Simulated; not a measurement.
# Se4Ce2RhRb, PBE: a self-consistent calculation at fixed positions

Program: an electronic-structure code (development build), plane waves with its own PAW datasets. The cell is a crystal's, with a point defect. It was generated, and needn't be a real material.

## Input

Lengths are in Å, energies in eV and positions fractional. Keys for the starting density, mixing and convergence are left out.

```yaml
crystal:
  lattice:
    - [6.416062, 3.67092, -0.030684]
    - [-2.112793, 3.62607, 0.00208]
    - [-2.155184, 1.18853, 7.50746]
  atoms:
    - { symbol: Se, position: [0.115008, 0.69241, 0.714528] }
    - { symbol: Se, position: [0.590818, 0.220691, 0.680714] }
    - { symbol: Se, position: [0.376401, 0.85594, 0.271462] }
    - { symbol: Se, position: [0.873173, 0.336494, 0.31624] }
    - { symbol: Ce, position: [0.229463, 0.236022, 0.448608] }
    - { symbol: Ce, position: [0.738081, 0.770553, 0.532627] }
    - { symbol: Rh, position: [0.004166, 0.991648, 0.029677] }
    - { symbol: Rb, position: [0.522084, 0.536533, 0.998322] }
kpoints:
  mp_grid: { grid: [3, 5, 3], shift: [0.5, 0.0, 0.5] }
magnetization:
  spin_polarized: false
scf:
  occupations: { method: cold, width: 0.0208 }
  lower_state_search: "off"
hamiltonian:
  pseudopotentials: { kind: paw }
  xc: pbe
basis:
  ecutwfc: 420
```

## Result

- Free energy: -44704.9842 eV per cell, -5588.1230 eV per atom (its zero depends on the PAW datasets)
- Energy extrapolated to zero smearing: -44704.9842 eV per cell
- Valence electrons: 114
- k-points at the start of the run: 23
- Spin: not polarised

Electrons near each atom are the smooth valence density's integral over a sphere (radii in Å: Se 1.40, Ce 1.40, Rh 1.40, Rb 1.40). The spheres may overlap, only waves up to 11 Å⁻¹ are summed, and the values aren't ionic charges.

| Atom | Electrons |
|---|---|
| Se 1 | 14.99 |
| Se 2 | 15.23 |
| Se 3 | 15.13 |
| Se 4 | 15.13 |
| Ce 5 | 9.38 |
| Ce 6 | 9.41 |
| Rh 7 | 15.71 |
| Rb 8 | 7.51 |

Long-wave Fourier components of the smooth valence density, as its integral over the cell times exp(-iG·r), in electrons:

| h k l | d, Å | Re | Im |
|---|---|---|---|
| 0 0 1 | 7.501 | -13.8 | -4.32 |
| 1 0 0 | 7.284 | 7.09 | -0.94 |
| 1 0 -1 | 5.736 | 10.3 | -0.91 |
| 1 0 1 | 4.831 | 4.58 | -6.19 |
| 0 1 1 | 4.042 | 3.75 | 0.97 |
| 0 1 0 | 4.040 | 8.12 | 0.41 |
| 0 0 2 | 3.751 | -11.6 | -5.59 |
| 2 0 0 | 3.642 | 12.1 | -3.32 |
| 1 -1 -1 | 3.617 | 0.77 | -0.02 |
| 1 0 -2 | 3.592 | 4.37 | 2.67 |
| 1 1 0 | 3.592 | 18.7 | -3.71 |
| 2 0 -1 | 3.520 | -18.9 | -3.43 |
| 1 -1 0 | 3.477 | -14.1 | -9.14 |
| 1 1 1 | 3.457 | -20.7 | 1.14 |

This state isn't known to be the ground state.
